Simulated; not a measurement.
# YN, PBE: a self-consistent calculation at fixed positions

Program: an electronic-structure code (development build), plane waves with its own PAW datasets. The cell is a known structure type with other elements put in, then strained and with its atoms displaced. It was generated, and needn't be a real material.

## Input

Lengths are in Å, energies in eV and positions fractional. Keys for the starting density, mixing and convergence are left out.

```yaml
crystal:
  lattice:
    - [0.000239, 2.48244, 2.482318]
    - [2.481205, 0.00029, 2.482267]
    - [2.480586, 2.48177, 0.000909]
  atoms:
    - { symbol: "Y", position: [0.974495, 0.013683, 0.978273] }
    - { symbol: "N", position: [0.500112, 0.483706, 0.523154] }
kpoints:
  mp_grid: { grid: [6, 6, 6], shift: [0.0, 0.0, 0.0] }
magnetization:
  spin_polarized: false
scf:
  occupations: { method: fermi_dirac }
  lower_state_search: "off"
hamiltonian:
  pseudopotentials: { kind: paw }
  xc: pbe
basis:
  ecutwfc: 420
```

## Result

- Free energy: -4236.0332 eV per cell, -2118.0166 eV per atom (its zero depends on the PAW datasets)
- Energy extrapolated to zero smearing: -4236.0327 eV per cell
- Valence electrons: 16
- k-points at the start of the run: 112
- Spin: not polarised

Electrons near each atom are the smooth valence density's integral over a sphere (radii in Å: Y 1.40, N 1.02). The spheres may overlap, only waves up to 11 Å⁻¹ are summed, and the values aren't ionic charges.

| Atom | Electrons |
|---|---|
| Y 1 | 9.00 |
| N 2 | 4.80 |

Long-wave Fourier components of the smooth valence density, as its integral over the cell times exp(-iG·r), in electrons:

| h k l | d, Å | Re | Im |
|---|---|---|---|
| 1 1 1 | 2.866 | 1.52 | 1.21 |
| 1 0 0 | 2.866 | 1.56 | 0.81 |
| 0 1 0 | 2.865 | 1.63 | -0.78 |
| 0 0 1 | 2.865 | 1.62 | 1.18 |
| 1 0 1 | 2.482 | 6.83 | 0.75 |
| 1 1 0 | 2.482 | 7.04 | 0.61 |
| 0 1 1 | 2.481 | 7.05 | 0.08 |
| 2 1 1 | 1.755 | 3.44 | 0.68 |
| 1 2 1 | 1.755 | 3.57 | 0.35 |
| 1 -1 0 | 1.755 | 3.51 | 0.34 |
| 0 1 -1 | 1.755 | 3.48 | -0.08 |
| 1 1 2 | 1.754 | 3.43 | 0.41 |
| 1 0 -1 | 1.754 | 3.57 | 0.27 |
| 2 2 1 | 1.497 | 0.25 | 0.29 |

This state isn't known to be the ground state.
